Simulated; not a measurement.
# K2Zn2Sb2, a composed functional: a self-consistent calculation at fixed positions

Program: an electronic-structure code (development build), plane waves with its own PAW datasets. The cell is strained, with displaced atoms. It was generated, and needn't be a real material.

## Input

Lengths are in Å, energies in eV and positions fractional. Keys for the starting density, mixing and convergence are left out.

```yaml
crystal:
  lattice:
    - [4.558242, 0.049565, 0.017115]
    - [-2.236197, 3.836176, -0.035375]
    - [0.039583, -0.071617, 10.109449]
  atoms:
    - { symbol: K, position: [0.981411, 0.95204, 0.01214] }
    - { symbol: K, position: [0.998243, 0.069386, 0.500289] }
    - { symbol: Zn, position: [0.282329, 0.604705, 0.762596] }
    - { symbol: Zn, position: [0.699298, 0.299927, 0.241605] }
    - { symbol: Sb, position: [0.354607, 0.733919, 0.232059] }
    - { symbol: Sb, position: [0.710085, 0.358898, 0.753558] }
kpoints:
  mp_grid: { grid: [5, 5, 2], shift: [0.0, 0.0, 0.5] }
magnetization:
  spin_polarized: false
scf:
  occupations: { method: fermi_dirac }
  lower_state_search: "off"
hamiltonian:
  pseudopotentials: { kind: paw }
  xc: { exchange: rpbe, correlation: lyp }
basis:
  ecutwfc: 420
```

## Result

- Free energy: -22715.4300 eV per cell, -3785.9050 eV per atom (its zero depends on the PAW datasets)
- Energy extrapolated to zero smearing: -22715.4208 eV per cell
- Valence electrons: 72
- k-points at the start of the run: 25
- Spin: not polarised

Electrons near each atom are the smooth valence density's integral over a sphere (radii in Å: K 1.40, Zn 1.40, Sb 1.40). The spheres may overlap, only waves up to 11 Å⁻¹ are summed, and the values aren't ionic charges.

| Atom | Electrons |
|---|---|
| K 1 | 7.88 |
| K 2 | 7.82 |
| Zn 3 | 11.39 |
| Zn 4 | 11.47 |
| Sb 5 | 13.42 |
| Sb 6 | 13.34 |

Long-wave Fourier components of the smooth valence density, as the integral over the cell of the density times exp(-iG·r), in electrons:

| h k l | d, Å | Re | Im |
|---|---|---|---|
| 0 0 1 | 10.108 | 3.43 | -0.55 |
| 0 0 2 | 5.054 | -30.9 | -2.74 |
| 1 0 0 | 3.963 | -2.04 | 2.47 |
| 1 -1 0 | 3.887 | -14.6 | 3.18 |
| 0 1 0 | 3.860 | -6.95 | -1.57 |
| 1 0 -1 | 3.690 | -0.72 | -4.73 |
| 1 0 1 | 3.689 | -1.54 | 4.05 |
| 1 -1 1 | 3.645 | 0.36 | 1.63 |
| 0 1 -1 | 3.623 | -4.69 | 15.5 |
| 1 -1 -1 | 3.611 | -2.76 | -6.85 |
| 0 1 1 | 3.589 | 3.20 | -5.15 |
| 0 0 3 | 3.369 | -7.50 | -1.61 |
| 1 0 -2 | 3.119 | 22.3 | -1.32 |
| 1 0 2 | 3.118 | 22.8 | -0.58 |

This state isn't known to be the ground state.
